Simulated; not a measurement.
# Hg2I4, a composed functional: a self-consistent calculation at fixed positions

Program: an electronic-structure code (development build), plane waves with its own PAW datasets. The cell is a crystal's, with a point defect. It was generated, and needn't be a real material.

## Input

Lengths are in Å, energies in eV and positions fractional. Keys for the starting density, mixing and convergence are left out.

```yaml
crystal:
  lattice:
    - [4.378417, 0.186341, 0.151242]
    - [0.186341, 4.359504, -0.063052]
    - [0.426865, -0.177958, 11.950267]
  atoms:
    - { symbol: Hg, position: [0.275732, 0.737248, 0.262344] }
    - { symbol: I, position: [0.774199, 0.273695, 0.735401] }
    - { symbol: Hg, position: [0.251859, 0.23762, 0.390017] }
    - { symbol: I, position: [0.27898, 0.249666, 0.880918] }
    - { symbol: I, position: [0.746677, 0.756082, 0.608695] }
    - { symbol: I, position: [0.775045, 0.725855, 0.106421] }
kpoints:
  mp_grid: { grid: [4, 4, 2], shift: [0.5, 0.0, 0.5] }
magnetization:
  spin_polarized: false
scf:
  occupations: { method: methfessel_paxton, width: 0.0101 }
  lower_state_search: "off"
hamiltonian:
  pseudopotentials: { kind: paw }
  xc: { exchange: pbe, correlation: lyp }
basis:
  ecutwfc: 420
```

## Result

- Free energy: -57628.2938 eV per cell, -9604.7156 eV per atom (its zero depends on the PAW datasets)
- Energy extrapolated to zero smearing: -57628.2937 eV per cell
- Valence electrons: 108
- k-points at the start of the run: 16
- Spin: not polarised

Electrons near each atom are the smooth valence density's integral over a sphere (radii in Å: Hg 1.40, I 1.40). The spheres may overlap, only waves up to 11 Å⁻¹ are summed, and the values aren't ionic charges.

| Atom | Electrons |
|---|---|
| Hg 1 | 18.64 |
| I 2 | 15.24 |
| Hg 3 | 18.57 |
| I 4 | 15.13 |
| I 5 | 15.17 |
| I 6 | 15.06 |

Long-wave Fourier components of the smooth valence density, as the integral over the cell of the density times exp(-iG·r), in electrons:

| h k l | d, Å | Re | Im |
|---|---|---|---|
| 0 0 1 | 11.924 | -5.69 | -4.07 |
| 0 0 2 | 5.962 | -20.8 | 3.28 |
| 1 0 0 | 4.358 | -1.36 | -5.58 |
| 0 1 0 | 4.346 | -3.37 | 0.10 |
| 1 0 1 | 4.192 | -28.8 | 4.38 |
| 0 1 -1 | 4.128 | -28.6 | 2.35 |
| 0 1 1 | 4.039 | 23.4 | 2.55 |
| 1 0 -1 | 4.001 | 28.6 | 1.38 |
| 0 0 3 | 3.974 | 6.88 | -1.02 |
| 1 0 2 | 3.646 | 53.4 | -0.33 |
| 0 1 -2 | 3.570 | -40.7 | -3.79 |
| 0 1 2 | 3.457 | 45.1 | 1.15 |
| 1 0 -2 | 3.403 | -49.7 | 8.34 |
| 1 1 0 | 3.220 | -21.7 | -2.94 |

This state isn't known to be the ground state.
